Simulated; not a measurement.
# Ti2Pb2O6, PBE +U: a self-consistent calculation at fixed positions

Program: an electronic-structure code (development build), plane waves with its own PAW datasets. The cell matches entry 1525905 of the Crystallography Open Database, at 1.014 times its volume per atom.

## Input

Lengths are in Å, energies in eV and positions fractional. Keys for the starting density, mixing and convergence are left out.

```yaml
crystal:
  lattice:
    - [3.91915848, 3.91915848, 0.0]
    - [0.0, 3.91915848, 4.17107166]
    - [3.91915848, 0.0, 4.17107166]
  atoms:
    - { symbol: Ti, position: [0.48315, 0.51685, 0.51685] }
    - { symbol: Ti, position: [0.98315, 0.01685, 0.01685] }
    - { symbol: Pb, position: [0.25, 0.25, 0.25] }
    - { symbol: Pb, position: [0.75, 0.75, 0.75] }
    - { symbol: O, position: [0.1956, 0.8044, 0.8044] }
    - { symbol: O, position: [0.6956, 0.3044, 0.3044] }
    - { symbol: O, position: [0.19385, 0.80615, 0.30615] }
    - { symbol: O, position: [0.69385, 0.30615, 0.80615] }
    - { symbol: O, position: [0.19385, 0.30615, 0.80615] }
    - { symbol: O, position: [0.69385, 0.80615, 0.30615] }
kpoints:
  mp_grid: { grid: [4, 4, 4], shift: [0.0, 0.5, 0.5] }
magnetization:
  spin_polarized: true
scf:
  occupations: { method: fermi_dirac }
hamiltonian:
  pseudopotentials: { kind: paw }
  xc: pbe
  hubbard:
    projectors: all-electron-ortho-atomic
    sites: [{ species: Ti, l: d, u_eff: 3.96 }]
basis:
  ecutwfc: 420
```

## Result

- Free energy: -32218.1473 eV per cell, -3221.8147 eV per atom (its zero depends on the PAW datasets)
- Energy extrapolated to zero smearing: -32218.1473 eV per cell
- Valence electrons: 88
- k-points at the start of the run: 11
- Spin: collinear, with every site's spin moment under 0.01 μB

Electrons near each atom are the smooth valence density's integral over a sphere (radii in Å: Ti 1.40, Pb 1.40, O 0.95). The spheres may overlap, only waves up to 11 Å⁻¹ are summed, and the values aren't ionic charges.

| Atom | Electrons |
|---|---|
| Ti 1 | 11.88 |
| Ti 2 | 11.88 |
| Pb 3 | 11.83 |
| Pb 4 | 11.83 |
| O 5 | 5.71 |
| O 6 | 5.71 |
| O 7 | 5.72 |
| O 8 | 5.72 |
| O 9 | 5.72 |
| O 10 | 5.72 |

Long-wave Fourier components of the smooth valence density, as its integral over the cell times exp(-iG·r), in electrons:

| h k l | d, Å | Re | Im |
|---|---|---|---|
| 0 1 1 | 4.171 | 5.60 | -10.5 |
| 1 0 1 | 3.919 | 8.55 | 0.00 |
| 1 1 0 | 3.919 | 8.55 | 0.00 |
| 1 0 -1 | 2.856 | 20.8 | -2.65 |
| 1 1 2 | 2.856 | 20.8 | 2.65 |
| 1 2 1 | 2.856 | 20.8 | 2.65 |
| 1 -1 0 | 2.856 | 20.8 | -2.65 |
| 0 1 -1 | 2.771 | 18.4 | 0.00 |
| 2 1 1 | 2.771 | 18.4 | 0.00 |
| 0 0 2 | 2.308 | -16.5 | 11.8 |
| 0 2 0 | 2.308 | -16.5 | 11.8 |
| 2 0 0 | 2.308 | -16.5 | -11.8 |
| 2 2 2 | 2.308 | -16.5 | 11.8 |
| 0 2 2 | 2.086 | 21.6 | -23.2 |

This state isn't known to be the ground state.
